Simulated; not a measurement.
# PrSe, PBE: a self-consistent calculation at fixed positions

Program: an electronic-structure code (development build), plane waves with its own PAW datasets. The cell is a known structure type with other elements put in, at an estimated volume. It was generated, and needn't be a real material.

## Input

Lengths are in Å, energies in eV and positions fractional. Keys for the starting density, mixing and convergence are left out.

```yaml
crystal:
  lattice:
    - [0.0, 3.157592, 3.157592]
    - [3.157592, 0.0, 3.157592]
    - [3.157592, 3.157592, 0.0]
  atoms:
    - { symbol: Pr, position: [0.0, 0.0, 0.0] }
    - { symbol: Se, position: [0.5, 0.5, 0.5] }
kpoints:
  mp_grid: { grid: [5, 5, 5], shift: [0.0, 0.0, 0.0] }
magnetization:
  spin_polarized: false
scf:
  occupations: { method: fermi_dirac }
  lower_state_search: "off"
hamiltonian:
  pseudopotentials: { kind: paw }
  xc: pbe
basis:
  ecutwfc: 420
```

## Result

- Free energy: -12406.6418 eV per cell, -6203.3209 eV per atom (its zero depends on the PAW datasets)
- Energy extrapolated to zero smearing: -12406.3791 eV per cell
- Valence electrons: 29
- k-points at the start of the run: 10
- Spin: not polarised

Electrons near each atom are the smooth valence density's integral over a sphere (radii in Å: Pr 1.40, Se 1.40). The spheres may overlap, only waves up to 11 Å⁻¹ are summed, and the values aren't ionic charges.

| Atom | Electrons |
|---|---|
| Pr 1 | 10.41 |
| Se 2 | 15.03 |

Long-wave Fourier components of the smooth valence density, as its integral over the cell times exp(-iG·r), in electrons:

| h k l | d, Å | Re | Im |
|---|---|---|---|
| 0 0 1 | 3.646 | -5.12 | 0.00 |
| 0 1 0 | 3.646 | -5.12 | 0.00 |
| 1 0 0 | 3.646 | -5.12 | 0.00 |
| 1 1 1 | 3.646 | -5.12 | 0.00 |
| 0 1 1 | 3.158 | 17.3 | 0.00 |
| 1 0 1 | 3.158 | 17.3 | 0.00 |
| 1 1 0 | 3.158 | 17.3 | 0.00 |
| 0 1 -1 | 2.233 | 12.0 | 0.00 |
| 1 0 -1 | 2.233 | 12.0 | 0.00 |
| 1 1 2 | 2.233 | 12.0 | 0.00 |
| 1 -1 0 | 2.233 | 12.0 | 0.00 |
| 1 2 1 | 2.233 | 12.0 | 0.00 |
| 2 1 1 | 2.233 | 12.0 | 0.00 |
| 0 1 2 | 1.904 | -5.17 | 0.00 |

This state isn't known to be the ground state.
